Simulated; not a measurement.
# Sn2Sb2Au2, a composed functional: a self-consistent calculation at fixed positions

Program: an electronic-structure code (development build), plane waves with its own PAW datasets. The cell is a known structure type with other elements put in, at an estimated volume. It was generated, and needn't be a real material.

## Input

Lengths are in Å, energies in eV and positions fractional. Keys for the starting density, mixing and convergence are left out.

```yaml
crystal:
  lattice:
    - [2.313084, 4.006379, 0.0]
    - [-2.313084, 4.006379, 0.0]
    - [0.0, 0.0, 7.357759]
  atoms:
    - { symbol: Sn, position: [0.6667, 0.6666, 0.47249] }
    - { symbol: Sn, position: [0.3334, 0.3333, 0.97249] }
    - { symbol: Sb, position: [0.0, 0.0, 0.2498] }
    - { symbol: Sb, position: [0.0, 0.0, 0.7498] }
    - { symbol: Au, position: [0.6667, 0.6666, 0.07] }
    - { symbol: Au, position: [0.3334, 0.3333, 0.57] }
kpoints:
  mp_grid: { grid: [5, 5, 3], shift: [0.0, 0.0, 0.0] }
magnetization:
  spin_polarized: false
scf:
  occupations: { method: fermi_dirac }
  lower_state_search: "off"
hamiltonian:
  pseudopotentials: { kind: paw }
  xc: { exchange: r2scan, correlation: pbesol }
basis:
  ecutwfc: 500
```

## Result

- Free energy: -51465.8279 eV per cell, -8577.6380 eV per atom (its zero depends on the PAW datasets)
- Energy extrapolated to zero smearing: -51465.7885 eV per cell
- Valence electrons: 96
- k-points at the start of the run: 24
- Spin: not polarised

Electrons near each atom are the smooth valence density's integral over a sphere (radii in Å: Sn 1.40, Sb 1.40, Au 1.40). The spheres may overlap, only waves up to 11 Å⁻¹ are summed, and the values aren't ionic charges.

| Atom | Electrons |
|---|---|
| Sn 1 | 12.26 |
| Sn 2 | 12.26 |
| Sb 3 | 13.03 |
| Sb 4 | 13.03 |
| Au 5 | 17.95 |
| Au 6 | 17.95 |

Long-wave Fourier components of the smooth valence density, as its integral over the cell times exp(-iG·r), in electrons:

| h k l | d, Å | Re | Im |
|---|---|---|---|
| 0 1 0 | 4.006 | -2.72 | -0.01 |
| 1 0 0 | 4.006 | -2.72 | 0.01 |
| 1 1 0 | 4.006 | -2.71 | 0.00 |
| 0 0 2 | 3.679 | 14.8 | -14.6 |
| 0 1 1 | 3.519 | 12.5 | 5.14 |
| 0 1 -1 | 3.519 | -12.5 | 5.14 |
| 1 0 1 | 3.519 | 12.5 | 5.14 |
| 1 0 -1 | 3.519 | -12.5 | 5.14 |
| 1 1 1 | 3.519 | -12.5 | -5.14 |
| 1 1 -1 | 3.519 | 12.5 | -5.14 |
| 0 1 2 | 2.710 | -29.9 | 5.66 |
| 0 1 -2 | 2.710 | -29.9 | -5.67 |
| 1 0 2 | 2.710 | -29.9 | 5.67 |
| 1 0 -2 | 2.710 | -29.9 | -5.66 |

This state isn't known to be the ground state.
